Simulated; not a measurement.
# Mg6Sn6Ni12, r2SCAN: a self-consistent calculation at fixed positions

Program: an electronic-structure code (development build), plane waves with its own PAW datasets. The cell is a slab in vacuum. It was generated, and needn't be a real material.

## Input

Lengths are in Å, energies in eV and positions fractional. Keys for the starting density, mixing and convergence are left out.

```yaml
crystal:
  lattice:
    - [4.246522, 0.0, 0.0]
    - [1.969976, -3.664539, 0.0]
    - [0.0, 0.0, 37.39263675]
  atoms:
    - { symbol: Mg, position: [0.558575, 0.526966, 0.22731748] }
    - { symbol: Mg, position: [0.826528, 0.918074, 0.32019296] }
    - { symbol: Mg, position: [0.151883, 0.244007, 0.41834398] }
    - { symbol: Mg, position: [0.458325, 0.609211, 0.51401254] }
    - { symbol: Mg, position: [0.777878, 0.967646, 0.60741337] }
    - { symbol: Mg, position: [0.105875, 0.294512, 0.70514513] }
    - { symbol: Sn, position: [0.217354, 0.196307, 0.27188382] }
    - { symbol: Sn, position: [0.490582, 0.584497, 0.37034548] }
    - { symbol: Sn, position: [0.792497, 0.919339, 0.46769617] }
    - { symbol: Sn, position: [0.08917, 0.253909, 0.560895] }
    - { symbol: Sn, position: [0.427886, 0.608049, 0.65822872] }
    - { symbol: Sn, position: [0.744535, 0.971845, 0.75036582] }
    - { symbol: Ni, position: [0.520972, 0.558667, 0.29754951] }
    - { symbol: Ni, position: [0.807612, 0.90204, 0.39430866] }
    - { symbol: Ni, position: [0.151564, 0.248559, 0.48995091] }
    - { symbol: Ni, position: [0.488858, 0.59391, 0.58459933] }
    - { symbol: Ni, position: [0.732142, 0.963548, 0.67970265] }
    - { symbol: Ni, position: [0.067264, 0.299464, 0.77268252] }
    - { symbol: Ni, position: [0.871206, 0.899096, 0.2484723] }
    - { symbol: Ni, position: [0.149119, 0.25472, 0.34612938] }
    - { symbol: Ni, position: [0.488848, 0.59819, 0.44245823] }
    - { symbol: Ni, position: [0.80974, 0.92369, 0.53760909] }
    - { symbol: Ni, position: [0.094373, 0.255753, 0.63075445] }
    - { symbol: Ni, position: [0.395442, 0.651933, 0.7300351] }
kpoints:
  mp_grid: { grid: [5, 5, 1], shift: [0.5, 0.5, 0.0] }
magnetization:
  spin_polarized: false
scf:
  occupations: { method: fermi_dirac }
  lower_state_search: "off"
hamiltonian:
  pseudopotentials: { kind: paw }
  xc: r2scan
efield:
  axis: 3
  dipole_correction: true
basis:
  ecutwfc: 500
```

## Result

- Free energy: -117935.1055 eV per cell, -4913.9627 eV per atom (its zero depends on the PAW datasets)
- Energy extrapolated to zero smearing: -117934.9089 eV per cell
- Valence electrons: 360
- k-points at the start of the run: 13
- Spin: not polarised

Electrons near each atom are the smooth valence density's integral over a sphere (radii in Å: Mg 1.40, Sn 1.40, Ni 1.38). The spheres may overlap, only waves up to 11 Å⁻¹ are summed, and the values aren't ionic charges.

| Atom | Electrons |
|---|---|
| Mg 1 | 9.04 |
| Mg 2 | 9.33 |
| Mg 3 | 9.35 |
| Mg 4 | 9.41 |
| Mg 5 | 9.42 |
| Mg 6 | 9.39 |
| Sn 7 | 12.54 |
| Sn 8 | 12.56 |
| Sn 9 | 12.59 |
| Sn 10 | 12.64 |
| Sn 11 | 12.56 |
| Sn 12 | 12.57 |
| Ni 13 | 17.80 |
| Ni 14 | 17.79 |
| Ni 15 | 17.84 |
| Ni 16 | 17.85 |
| Ni 17 | 17.87 |
| Ni 18 | 17.46 |
| Ni 19 | 17.77 |
| Ni 20 | 17.76 |
| Ni 21 | 17.81 |
| Ni 22 | 17.92 |
| Ni 23 | 17.78 |
| Ni 24 | 17.77 |

Long-wave Fourier components of the smooth valence density, as its integral over the cell times exp(-iG·r), in electrons:

| h k l | d, Å | Re | Im |
|---|---|---|---|
| 0 0 1 | 37.393 | -194 | 6.81 |
| 0 0 2 | 18.696 | -43.9 | 0.56 |
| 0 0 3 | 12.464 | 48.8 | -3.90 |
| 0 0 4 | 9.348 | 42.9 | -4.59 |
| 0 0 5 | 7.479 | -16.1 | 4.68 |
| 0 0 6 | 6.232 | -36.5 | 3.93 |
| 0 0 7 | 5.342 | -0.01 | -1.51 |
| 0 0 8 | 4.674 | 28.7 | -4.57 |
| 0 0 9 | 4.155 | 9.39 | -3.08 |
| 1 0 0 | 3.740 | 1.41 | 9.44 |
| 0 0 10 | 3.739 | -22.7 | 11.3 |
| 1 0 1 | 3.722 | 12.2 | 4.09 |
| 1 0 -1 | 3.722 | -6.15 | -13.2 |
| 1 0 2 | 3.668 | 3.52 | 1.28 |

This state isn't known to be the ground state.
